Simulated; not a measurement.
# ScO6Ba2C, PBEsol with spin-orbit coupling: a self-consistent calculation at fixed positions

Program: an electronic-structure code (development build), plane waves with its own PAW datasets. The cell is a known structure type with other elements put in, then strained and with its atoms displaced. It was generated, and needn't be a real material.

## Input

Lengths are in Å, energies in eV and positions fractional. Keys for the starting density, mixing and convergence are left out.

```yaml
crystal:
  lattice:
    - [-0.00209, 5.732817, 0.040685]
    - [5.744692, -0.00209, -0.032805]
    - [2.894548, 2.836531, -4.064765]
  atoms:
    - { symbol: Sc, position: [0.497589, 0.49619, 0.000603] }
    - { symbol: O, position: [0.293135, 0.244153, 0.005154] }
    - { symbol: O, position: [0.248664, 0.704577, 0.99988] }
    - { symbol: O, position: [0.704834, 0.755529, 0.004796] }
    - { symbol: O, position: [0.753524, 0.289869, 0.997052] }
    - { symbol: Ba, position: [0.745772, 0.259739, 0.495563] }
    - { symbol: Ba, position: [0.246049, 0.741456, 0.508768] }
    - { symbol: O, position: [0.275547, 0.277014, 0.454372] }
    - { symbol: O, position: [0.733865, 0.729978, 0.53285] }
    - { symbol: C, position: [0.002362, 0.994105, 0.000122] }
kpoints:
  mp_grid: { grid: [4, 4, 5], shift: [0.0, 0.5, 0.5] }
magnetization:
  noncollinear: true
  spin_orbit: true
scf:
  occupations: { method: fermi_dirac, width: 0.1288 }
hamiltonian:
  pseudopotentials: { kind: paw_fr }
  xc: pbesol
basis:
  ecutwfc: 420
```

## Result

- Free energy: -17454.0704 eV per cell, -1745.4070 eV per atom (its zero depends on the PAW datasets)
- Energy extrapolated to zero smearing: -17453.8347 eV per cell
- Valence electrons: 71
- k-points at the start of the run: 40
- Spin: spinor wavefunctions, with every site's spin moment under 0.01 μB

Electrons near each atom are the smooth valence density's integral over a sphere (radii in Å: Sc 1.40, O 0.95, Ba 1.40, C 1.06). The spheres may overlap, only waves up to 11 Å⁻¹ are summed, and the values aren't ionic charges.

| Atom | Electrons |
|---|---|
| Sc 1 | 11.90 |
| O 2 | 5.55 |
| O 3 | 5.54 |
| O 4 | 5.51 |
| O 5 | 5.53 |
| Ba 6 | 7.39 |
| Ba 7 | 7.39 |
| O 8 | 5.54 |
| O 9 | 5.52 |
| C 10 | 2.80 |

Long-wave Fourier components of the smooth valence density, as its integral over the cell times exp(-iG·r), in electrons:

| h k l | d, Å | Re | Im |
|---|---|---|---|
| 0 1 1 | 4.718 | -8.78 | -0.18 |
| 1 0 0 | 4.718 | -9.73 | -0.16 |
| 0 1 0 | 4.668 | -10.3 | -0.12 |
| 1 0 1 | 4.655 | -9.10 | -0.07 |
| 0 0 1 | 4.068 | 10.5 | -0.51 |
| 1 -1 0 | 4.059 | 9.96 | -0.30 |
| 1 1 1 | 4.056 | 10.0 | 0.57 |
| 1 -1 -1 | 2.900 | 5.89 | 1.14 |
| 1 1 0 | 2.875 | 5.95 | 0.88 |
| 0 2 1 | 2.872 | 6.88 | 0.16 |
| 1 1 2 | 2.870 | 5.84 | 0.67 |
| 2 0 1 | 2.866 | 6.96 | 0.35 |
| 1 -1 1 | 2.848 | 5.69 | -0.44 |
| 1 0 -1 | 2.465 | -3.07 | -0.42 |

A later search on this cell and these settings reached a state 1.6 meV per atom lower, so the state above isn't the ground state.
